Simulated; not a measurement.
# HoInAg2, PBE0: a self-consistent calculation at fixed positions

Program: an electronic-structure code (development build), plane waves with its own PAW datasets. The cell matches entry 1509820 of the Crystallography Open Database, at 1.037 times its volume per atom.

## Input

Lengths are in Å, energies in eV and positions fractional. Keys for the starting density, mixing and convergence are left out.

```yaml
crystal:
  lattice:
    - [0.0, 3.488344, 3.488344]
    - [3.488344, 0.0, 3.488344]
    - [3.488344, 3.488344, 0.0]
  atoms:
    - { symbol: Ho, position: [0.0, 0.0, 0.0], spin: 4.0 }
    - { symbol: In, position: [0.5, 0.5, 0.5] }
    - { symbol: Ag, position: [0.25, 0.25, 0.25] }
    - { symbol: Ag, position: [0.75, 0.75, 0.75] }
kpoints:
  mp_grid: { grid: [3, 3, 3], shift: [0, 0, 0] }
magnetization:
  spin_polarized: true
scf:
  occupations: { method: fermi_dirac }
hamiltonian:
  pseudopotentials: { kind: paw }
  xc: pbe0
basis:
  ecutwfc: 420
```

## Result

The hybrid ran on the mesh above. Its free energy and density were then corrected to a 5×5×5 mesh, by adding the change that a PBE run showed between the two meshes.

- Free energy: -32107.0002 eV per cell, -8026.7501 eV per atom (its zero depends on the PAW datasets)
- Valence electrons: 72
- Spin: collinear
- Total spin moment of the cell: about 4.3 μB

Electrons near each atom are the smooth valence density's integral over a sphere (radii in Å: Ho 1.40, In 1.40, Ag 1.40). The spheres may overlap, only waves up to 11 Å⁻¹ are summed, and the values aren't ionic charges. The spin moments are the program's own, from other spheres that don't overlap.

| Atom | Electrons | Spin moment, μB |
|---|---|---|
| Ho 1 | 18.70 | 4.14 |
| In 2 | 11.46 | 0.02 |
| Ag 3 | 18.14 | 0.03 |
| Ag 4 | 18.14 | 0.03 |

Long-wave Fourier components of the smooth valence density, as its integral over the cell times exp(-iG·r), in electrons:

| h k l | d, Å | Re | Im |
|---|---|---|---|
| 0 0 1 | 4.028 | 6.43 | 0.00 |
| 0 1 0 | 4.028 | 6.41 | 0.00 |
| 1 0 0 | 4.028 | 6.41 | 0.00 |
| 1 1 1 | 4.028 | 6.41 | 0.00 |
| 0 1 1 | 3.488 | -4.71 | 0.00 |
| 1 0 1 | 3.488 | -4.71 | 0.00 |
| 1 1 0 | 3.488 | -4.71 | 0.00 |
| 1 2 1 | 2.467 | 39.0 | 0.00 |
| 2 1 1 | 2.467 | 39.0 | 0.00 |
| 0 1 -1 | 2.467 | 38.9 | 0.00 |
| 1 0 -1 | 2.467 | 38.9 | 0.00 |
| 1 1 2 | 2.467 | 38.9 | 0.00 |
| 1 -1 0 | 2.467 | 39.0 | 0.00 |
| 1 1 -1 | 2.104 | 4.76 | 0.00 |

This state isn't known to be the ground state. A hybrid can settle in a wrong state on a partly filled d or f shell, so these values are doubtful.
